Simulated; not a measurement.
# MnO3Pb, PBEsol +U: a self-consistent calculation at fixed positions

Program: an electronic-structure code (development build), plane waves with its own PAW datasets. The cell is a known structure type with other elements put in, at an estimated volume. It was generated, and needn't be a real material.

## Input

Lengths are in Å, energies in eV and positions fractional. Keys for the starting density, mixing and convergence are left out.

```yaml
crystal:
  lattice:
    - [3.82598894, 0.0, 0.0]
    - [0.0, 3.82598894, 0.0]
    - [0.0, 0.0, 3.82598894]
  atoms:
    - { symbol: Mn, position: [0.0, 0.0, 0.0], spin: 3.0 }
    - { symbol: O, position: [0.5, 0.0, 0.0] }
    - { symbol: O, position: [0.0, 0.5, 0.0] }
    - { symbol: O, position: [0.0, 0.0, 0.5] }
    - { symbol: Pb, position: [0.5, 0.5, 0.5] }
kpoints:
  mp_grid: { grid: [5, 5, 5], shift: [0.0, 0.0, 0.0] }
magnetization:
  spin_polarized: true
scf:
  occupations: { method: fermi_dirac, width: 0.0121 }
hamiltonian:
  pseudopotentials: { kind: paw }
  xc: pbesol
  hubbard:
    projectors: all-electron-ortho-atomic
    sites: [{ species: Mn, l: d, u_eff: 3.18 }]
basis:
  ecutwfc: 420
```

## Result

- Free energy: -17303.5719 eV per cell, -3460.7144 eV per atom (its zero depends on the PAW datasets)
- Energy extrapolated to zero smearing: -17303.5709 eV per cell
- Valence electrons: 47
- k-points at the start of the run: 10
- Spin: collinear
- Total spin moment of the cell: about 3.0 μB

Electrons near each atom are the smooth valence density's integral over a sphere (radii in Å: Mn 1.40, O 0.95, Pb 1.40). The spheres may overlap, only waves up to 11 Å⁻¹ are summed, and the values aren't ionic charges. The spin moments are the program's own, from other spheres that don't overlap.

| Atom | Electrons | Spin moment, μB |
|---|---|---|
| Mn 1 | 15.67 | 2.88 |
| O 2 | 5.67 | -0.09 |
| O 3 | 5.67 | -0.09 |
| O 4 | 5.67 | -0.09 |
| Pb 5 | 11.81 | -0.05 |

Eigenvalues of the Hubbard occupation matrices (spin up; spin down):

- Mn 1 3d: 0.61 0.61 0.98 0.98 0.98; 0.13 0.13 0.13 0.26 0.26

Long-wave Fourier components of the smooth valence density, as its integral over the cell times exp(-iG·r), in electrons:

| h k l | d, Å | Re | Im |
|---|---|---|---|
| 0 0 1 | 3.826 | 7.39 | 0.00 |
| 0 1 0 | 3.826 | 7.39 | 0.00 |
| 1 0 0 | 3.826 | 7.39 | 0.00 |
| 0 1 1 | 2.705 | 12.0 | 0.00 |
| 0 1 -1 | 2.705 | 12.0 | 0.00 |
| 1 0 1 | 2.705 | 12.0 | 0.00 |
| 1 0 -1 | 2.705 | 12.0 | 0.00 |
| 1 1 0 | 2.705 | 12.0 | 0.00 |
| 1 -1 0 | 2.705 | 12.0 | 0.00 |
| 1 1 1 | 2.209 | -7.12 | 0.00 |
| 1 1 -1 | 2.209 | -7.12 | 0.00 |
| 1 -1 1 | 2.209 | -7.12 | 0.00 |
| 1 -1 -1 | 2.209 | -7.12 | 0.00 |
| 0 0 2 | 1.913 | 19.5 | 0.00 |

This state isn't known to be the ground state.
